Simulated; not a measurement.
# Br2INLi6, a composed functional: a self-consistent calculation at fixed positions

Program: an electronic-structure code (development build), plane waves with its own PAW datasets. The cell is a crystal's, with a point defect. It was generated, and needn't be a real material.

## Input

Lengths are in Å, energies in eV and positions fractional. Keys for the starting density, mixing and convergence are left out.

```yaml
crystal:
  lattice:
    - [0.122856, 4.543604, 4.520315]
    - [4.659844, 0.076347, 4.566823]
    - [4.645932, 4.5762, 0.090259]
  atoms:
    - { symbol: Br, position: [0.97597, 0.024655, 0.966646] }
    - { symbol: I, position: [0.762417, 0.744042, 0.741231] }
    - { symbol: Br, position: [0.233102, 0.234394, 0.260028] }
    - { symbol: "N", position: [0.491651, 0.525543, 0.485142] }
    - { symbol: Li, position: [0.679697, 0.303683, 0.69246] }
    - { symbol: Li, position: [0.655918, 0.332779, 0.332909] }
    - { symbol: Li, position: [0.314687, 0.689493, 0.286924] }
    - { symbol: Li, position: [0.303538, 0.678267, 0.699861] }
    - { symbol: Li, position: [0.679534, 0.683353, 0.308455] }
    - { symbol: Li, position: [0.356667, 0.310453, 0.671704] }
kpoints:
  mp_grid: { grid: [4, 4, 4], shift: [0.5, 0.0, 0.5] }
magnetization:
  spin_polarized: false
scf:
  occupations: { method: fermi_dirac }
  lower_state_search: "off"
hamiltonian:
  pseudopotentials: { kind: paw }
  xc:
    exchange: { pbe: { weight: 1.0, kappa: 1.28, mu: 0.1578 } }
    correlation: pbesol
basis:
  ecutwfc: 420
```

## Result

- Free energy: -14600.0029 eV per cell, -1460.0003 eV per atom (its zero depends on the PAW datasets)
- Energy extrapolated to zero smearing: -14600.0029 eV per cell
- Valence electrons: 54
- k-points at the start of the run: 32
- Spin: not polarised

Electrons near each atom are the smooth valence density's integral over a sphere (radii in Å: Br 1.40, I 1.40, N 1.02, Li 1.40). The spheres may overlap, only waves up to 11 Å⁻¹ are summed, and the values aren't ionic charges.

| Atom | Electrons |
|---|---|
| Br 1 | 6.11 |
| I 2 | 15.13 |
| Br 3 | 6.05 |
| N 4 | 5.25 |
| Li 5 | 3.33 |
| Li 6 | 3.94 |
| Li 7 | 3.42 |
| Li 8 | 3.48 |
| Li 9 | 4.01 |
| Li 10 | 3.93 |

Long-wave Fourier components of the smooth valence density, as its integral over the cell times exp(-iG·r), in electrons:

| h k l | d, Å | Re | Im |
|---|---|---|---|
| 1 1 1 | 5.349 | -6.32 | -7.71 |
| 0 1 0 | 5.231 | -5.28 | 8.74 |
| 0 0 1 | 5.210 | -6.06 | 9.38 |
| 1 0 0 | 5.161 | -4.48 | 9.26 |
| 0 1 1 | 4.589 | -2.36 | -0.32 |
| 1 0 1 | 4.521 | -3.31 | 2.12 |
| 1 1 0 | 4.497 | -2.09 | -0.16 |
| 1 2 1 | 3.261 | 20.8 | 1.45 |
| 1 1 2 | 3.259 | 19.7 | 2.61 |
| 2 1 1 | 3.203 | 20.3 | 1.79 |
| 1 -1 0 | 3.183 | 19.7 | -0.21 |
| 0 1 -1 | 3.174 | 18.9 | -1.33 |
| 1 0 -1 | 3.165 | 20.2 | -1.58 |
| 1 2 2 | 2.802 | -1.02 | 7.10 |

This state isn't known to be the ground state.
